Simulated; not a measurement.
# Sb4Ti5, r2SCAN with spin-orbit coupling: a self-consistent calculation at fixed positions

Program: an electronic-structure code (development build), plane waves with its own PAW datasets. The cell is a known structure type with other elements put in, then strained and with its atoms displaced. It was generated, and needn't be a real material.

## Input

Lengths are in Å, energies in eV and positions fractional. Keys for the starting density, mixing and convergence are left out.

```yaml
crystal:
  lattice:
    - [0.029597, 0.008989, 3.743214]
    - [5.006643, -5.030473, 1.899373]
    - [5.039822, 5.09325, -1.81962]
  atoms:
    - { symbol: Sb, position: [0.259832, 0.79411, 0.34477] }
    - { symbol: Sb, position: [0.093458, 0.676085, 0.763836] }
    - { symbol: Sb, position: [0.642949, 0.223142, 0.635187] }
    - { symbol: Sb, position: [0.935171, 0.340049, 0.204494] }
    - { symbol: Ti, position: [0.027035, 0.961841, 0.992468] }
    - { symbol: Ti, position: [0.325404, 0.920321, 0.695477] }
    - { symbol: Ti, position: [0.33432, 0.296257, 0.9305] }
    - { symbol: Ti, position: [0.647375, 0.049125, 0.306036] }
    - { symbol: Ti, position: [0.680295, 0.69321, 0.075796] }
kpoints:
  mp_grid: { grid: [5, 3, 3], shift: [0.0, 0.5, 0.0] }
magnetization:
  noncollinear: true
  spin_orbit: true
scf:
  occupations: { method: fermi_dirac, width: 0.1051 }
hamiltonian:
  pseudopotentials: { kind: paw_fr }
  xc: r2scan
basis:
  ecutwfc: 500
```

## Result

- Free energy: -38473.8077 eV per cell, -4274.8675 eV per atom (its zero depends on the PAW datasets)
- Energy extrapolated to zero smearing: -38473.6418 eV per cell
- Valence electrons: 120
- k-points at the start of the run: 23
- Spin: spinor wavefunctions, with every site's spin moment under 0.01 μB

Electrons near each atom are the smooth valence density's integral over a sphere (radii in Å: Sb 1.40, Ti 1.40). The spheres may overlap, only waves up to 11 Å⁻¹ are summed, and the values aren't ionic charges.

| Atom | Electrons |
|---|---|
| Sb 1 | 13.48 |
| Sb 2 | 13.49 |
| Sb 3 | 13.28 |
| Sb 4 | 13.34 |
| Ti 5 | 11.05 |
| Ti 6 | 11.17 |
| Ti 7 | 10.81 |
| Ti 8 | 11.00 |
| Ti 9 | 10.95 |

Long-wave Fourier components of the smooth valence density, as its integral over the cell times exp(-iG·r), in electrons:

| h k l | d, Å | Re | Im |
|---|---|---|---|
| 0 0 1 | 7.178 | 11.4 | -0.37 |
| 0 1 0 | 7.090 | 16.1 | 4.63 |
| 0 1 -1 | 5.066 | -6.42 | 1.08 |
| 0 1 1 | 5.022 | -8.71 | 0.67 |
| 0 0 2 | 3.589 | -18.0 | -3.94 |
| 0 2 0 | 3.545 | -23.1 | 8.25 |
| 1 1 0 | 3.526 | 10.3 | 4.45 |
| 1 0 0 | 3.516 | 2.45 | -5.59 |
| 1 1 -1 | 3.506 | 6.82 | -7.48 |
| 1 0 -1 | 3.489 | -2.77 | 3.42 |
| 0 1 -2 | 3.213 | 9.21 | -8.12 |
| 0 1 2 | 3.191 | -7.24 | 0.95 |
| 0 2 -1 | 3.189 | -6.62 | 6.86 |
| 0 2 1 | 3.167 | 8.60 | -0.18 |

A later search on this cell and these settings reached a lower state, so the state above isn't the ground state.
